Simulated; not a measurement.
# Cr2Br6Ce2, PBE: a self-consistent calculation at fixed positions

Program: an electronic-structure code (development build), plane waves with its own PAW datasets. The cell is a known structure type with other elements put in, then strained and with its atoms displaced. It was generated, and needn't be a real material.

## Input

Lengths are in Å, energies in eV and positions fractional. Keys for the starting density, mixing and convergence are left out.

```yaml
crystal:
  lattice:
    - [3.526691, 2.087538, 5.632435]
    - [-3.452633, 2.00981, 5.614307]
    - [-0.030286, -4.012423, 5.592908]
  atoms:
    - { symbol: Cr, position: [0.002597, 0.996176, 0.990788] }
    - { symbol: Cr, position: [0.502197, 0.504397, 0.495414] }
    - { symbol: Br, position: [0.749594, 0.748339, 0.249424] }
    - { symbol: Br, position: [0.251479, 0.740866, 0.752443] }
    - { symbol: Br, position: [0.76429, 0.247788, 0.733562] }
    - { symbol: Br, position: [0.254567, 0.246665, 0.749478] }
    - { symbol: Br, position: [0.762635, 0.239912, 0.249894] }
    - { symbol: Br, position: [0.240706, 0.742559, 0.266036] }
    - { symbol: Ce, position: [0.243021, 0.255019, 0.24643] }
    - { symbol: Ce, position: [0.758908, 0.747304, 0.749473] }
kpoints:
  mp_grid: { grid: [3, 3, 3], shift: [0.0, 0.0, 0.5] }
magnetization:
  spin_polarized: false
scf:
  occupations: { method: fermi_dirac }
  lower_state_search: "off"
hamiltonian:
  pseudopotentials: { kind: paw }
  xc: pbe
basis:
  ecutwfc: 420
```

## Result

- Free energy: -36608.5100 eV per cell, -3660.8510 eV per atom (its zero depends on the PAW datasets)
- Energy extrapolated to zero smearing: -36607.9376 eV per cell
- Valence electrons: 94
- k-points at the start of the run: 14
- Spin: not polarised

Electrons near each atom are the smooth valence density's integral over a sphere (radii in Å: Cr 1.40, Br 1.40, Ce 1.40). The spheres may overlap, only waves up to 11 Å⁻¹ are summed, and the values aren't ionic charges.

| Atom | Electrons |
|---|---|
| Cr 1 | 13.60 |
| Cr 2 | 13.65 |
| Br 3 | 6.24 |
| Br 4 | 6.25 |
| Br 5 | 6.26 |
| Br 6 | 6.22 |
| Br 7 | 6.22 |
| Br 8 | 6.25 |
| Ce 9 | 9.27 |
| Ce 10 | 9.27 |

Long-wave Fourier components of the smooth valence density, as its integral over the cell times exp(-iG·r), in electrons:

| h k l | d, Å | Re | Im |
|---|---|---|---|
| 1 0 0 | 5.758 | 1.96 | -0.06 |
| 0 0 1 | 5.684 | -0.89 | 0.36 |
| 0 1 0 | 5.645 | -0.52 | 0.64 |
| 1 1 1 | 5.613 | -1.17 | 0.96 |
| 1 1 0 | 4.942 | 17.8 | 0.10 |
| 0 1 1 | 4.921 | 17.8 | 0.88 |
| 1 0 1 | 4.879 | 17.8 | 0.09 |
| 1 0 -1 | 3.530 | 24.9 | -1.17 |
| 1 -1 0 | 3.489 | 24.9 | 0.66 |
| 2 1 1 | 3.481 | 24.8 | -0.04 |
| 0 1 -1 | 3.463 | 24.7 | -1.00 |
| 1 2 1 | 3.445 | 24.6 | 0.08 |
| 1 1 2 | 3.441 | 24.6 | 1.52 |
| 2 1 0 | 3.004 | 0.76 | 0.46 |

This state isn't known to be the ground state.
